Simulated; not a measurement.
# Ga6Tl2H6, r2SCAN: a self-consistent calculation at fixed positions

Program: an electronic-structure code (development build), plane waves with its own PAW datasets. The cell is a known structure type with other elements put in, at an estimated volume, with no exact symmetry. It was generated, and needn't be a real material.

## Input

Lengths are in Å, energies in eV and positions fractional. Keys for the starting density, mixing and convergence are left out.

```yaml
crystal:
  lattice:
    - [-0.04252036, 4.87011227, 4.91920673]
    - [4.83230566, 0.01223463, 4.86445174]
    - [4.83784545, 4.82089707, 0.00669484]
  atoms:
    - { symbol: Ga, position: [0.865166, 0.130449, 0.142745] }
    - { symbol: Ga, position: [0.17284, 0.876091, 0.110498] }
    - { symbol: Ga, position: [0.147774, 0.857388, 0.863735] }
    - { symbol: Ga, position: [0.849309, 0.139093, 0.867737] }
    - { symbol: Ga, position: [0.149376, 0.165149, 0.858156] }
    - { symbol: Ga, position: [0.879807, 0.874741, 0.141269] }
    - { symbol: Tl, position: [0.251561, 0.236445, 0.261633] }
    - { symbol: Tl, position: [0.758084, 0.76387, 0.710798] }
    - { symbol: H, position: [0.742793, 0.251085, 0.260089] }
    - { symbol: H, position: [0.275813, 0.715498, 0.266361] }
    - { symbol: H, position: [0.266537, 0.746015, 0.721989] }
    - { symbol: H, position: [0.761945, 0.263559, 0.715007] }
    - { symbol: H, position: [0.270402, 0.266387, 0.73693] }
    - { symbol: H, position: [0.726865, 0.739792, 0.267565] }
kpoints:
  mp_grid: { grid: [3, 3, 3], shift: [0.0, 0.0, 0.5] }
magnetization:
  spin_polarized: false
scf:
  occupations: { method: fermi_dirac, width: 0.0135 }
hamiltonian:
  pseudopotentials: { kind: paw }
  xc: r2scan
basis:
  ecutwfc: 500
```

## Result

- Free energy: -45715.9133 eV per cell, -3265.4224 eV per atom (its zero depends on the PAW datasets)
- Energy extrapolated to zero smearing: -45715.9133 eV per cell
- Valence electrons: 110
- k-points at the start of the run: 14
- Spin: not polarised

Electrons near each atom are the smooth valence density's integral over a sphere (radii in Å: Ga 1.40, Tl 1.40, H 0.66). The spheres may overlap, only waves up to 11 Å⁻¹ are summed, and the values aren't ionic charges.

| Atom | Electrons |
|---|---|
| Ga 1 | 15.65 |
| Ga 2 | 15.09 |
| Ga 3 | 14.79 |
| Ga 4 | 14.74 |
| Ga 5 | 14.53 |
| Ga 6 | 15.66 |
| Tl 7 | 11.12 |
| Tl 8 | 11.12 |
| H 9 | 1.02 |
| H 10 | 0.87 |
| H 11 | 0.91 |
| H 12 | 0.98 |
| H 13 | 1.12 |
| H 14 | 0.76 |

Long-wave Fourier components of the smooth valence density, as its integral over the cell times exp(-iG·r), in electrons:

| h k l | d, Å | Re | Im |
|---|---|---|---|
| 1 0 0 | 5.670 | 41.9 | -2.84 |
| 1 1 1 | 5.604 | 43.8 | -4.11 |
| 0 0 1 | 5.593 | 41.9 | 0.54 |
| 0 1 0 | 5.585 | 46.0 | -1.93 |
| 1 1 0 | 4.888 | 22.3 | -1.23 |
| 0 1 1 | 4.856 | 23.0 | -3.96 |
| 1 0 1 | 4.839 | 22.3 | -4.28 |
| 1 0 -1 | 3.462 | 25.8 | -4.24 |
| 2 1 1 | 3.461 | 23.7 | 1.13 |
| 1 -1 0 | 3.441 | 25.1 | 0.96 |
| 1 2 1 | 3.428 | 27.1 | 0.41 |
| 0 1 -1 | 3.417 | 28.4 | 0.37 |
| 1 1 2 | 3.415 | 27.0 | -2.22 |
| 2 1 0 | 2.963 | 1.21 | 3.19 |

This state isn't known to be the ground state.
